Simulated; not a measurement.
# Ni2O4Ag4, PBE +U: a self-consistent calculation at fixed positions

Program: an electronic-structure code (development build), plane waves with its own PAW datasets. The cell matches entry 1509682 of the Crystallography Open Database, at 0.961 times its volume per atom.

## Input

Lengths are in Å, energies in eV and positions fractional. Keys for the starting density, mixing and convergence are left out.

```yaml
crystal:
  lattice:
    - [4.98219056, 2.87644337, 0.0]
    - [2.49109528, -1.43822168, 0.0]
    - [1.66073677, 0.0, -7.92460197]
  atoms:
    - { symbol: Ni, position: [0.0, 0.0, 0.0] }
    - { symbol: Ni, position: [0.5, 0.0, 0.0] }
    - { symbol: O, position: [0.1947, 0.3894, 0.8733] }
    - { symbol: O, position: [0.6947, 0.3894, 0.8733] }
    - { symbol: O, position: [0.3053, 0.6106, 0.1267] }
    - { symbol: O, position: [0.8053, 0.6106, 0.1267] }
    - { symbol: Ag, position: [0.39555, 0.7911, 0.64113] }
    - { symbol: Ag, position: [0.89555, 0.7911, 0.64113] }
    - { symbol: Ag, position: [0.10445, 0.2089, 0.35887] }
    - { symbol: Ag, position: [0.60445, 0.2089, 0.35887] }
kpoints:
  mp_grid: { grid: [4, 7, 3], shift: [0.5, 0.5, 0.0] }
magnetization:
  spin_polarized: true
scf:
  occupations: { method: fermi_dirac, width: 0.0117 }
hamiltonian:
  pseudopotentials: { kind: paw }
  xc: pbe
  hubbard:
    projectors: all-electron-ortho-atomic
    sites: [{ species: Ni, l: d, u: 2.12, j: 0.64 }]
basis:
  ecutwfc: 420
```

## Result

- Free energy: -44303.9799 eV per cell, -4430.3980 eV per atom (its zero depends on the PAW datasets)
- Energy extrapolated to zero smearing: -44303.9792 eV per cell
- Valence electrons: 136
- k-points at the start of the run: 42
- Spin: collinear
- Total spin moment of the cell: about 1.9 μB

Electrons near each atom are the smooth valence density's integral over a sphere (radii in Å: Ni 1.38, O 0.95, Ag 1.40). The spheres may overlap, only waves up to 11 Å⁻¹ are summed, and the values aren't ionic charges. The spin moments are the program's own, from other spheres that don't overlap.

| Atom | Electrons | Spin moment, μB |
|---|---|---|
| Ni 1 | 18.56 | 0.86 |
| Ni 2 | 18.56 | 0.86 |
| O 3 | 5.66 | 0.00 |
| O 4 | 5.66 | 0.00 |
| O 5 | 5.66 | 0.00 |
| O 6 | 5.66 | 0.00 |
| Ag 7 | 18.11 | 0.00 |
| Ag 8 | 18.11 | 0.00 |
| Ag 9 | 18.11 | 0.00 |
| Ag 10 | 18.11 | 0.00 |

Long-wave Fourier components of the smooth valence density, as the integral over the cell of the density times exp(-iG·r), in electrons:

| h k l | d, Å | Re | Im |
|---|---|---|---|
| 0 0 1 | 7.925 | 5.35 | 0.00 |
| 0 0 2 | 3.962 | 17.9 | 0.00 |
| 0 0 3 | 2.642 | 53.7 | 0.00 |
| 2 1 1 | 2.478 | 22.7 | 0.00 |
| 2 0 0 | 2.478 | 23.6 | 0.00 |
| 0 1 0 | 2.478 | 23.6 | 0.00 |
| 2 1 0 | 2.438 | -9.97 | 0.00 |
| 2 0 1 | 2.438 | -15.6 | 0.00 |
| 0 1 1 | 2.438 | -15.6 | 0.00 |
| 2 1 2 | 2.297 | 35.3 | 0.00 |
| 2 0 -1 | 2.297 | 32.4 | 0.00 |
| 0 1 -1 | 2.297 | 32.4 | 0.00 |
| 2 1 -1 | 2.207 | 69.2 | 0.00 |
| 2 0 2 | 2.207 | 65.5 | 0.00 |

This state isn't known to be the ground state.
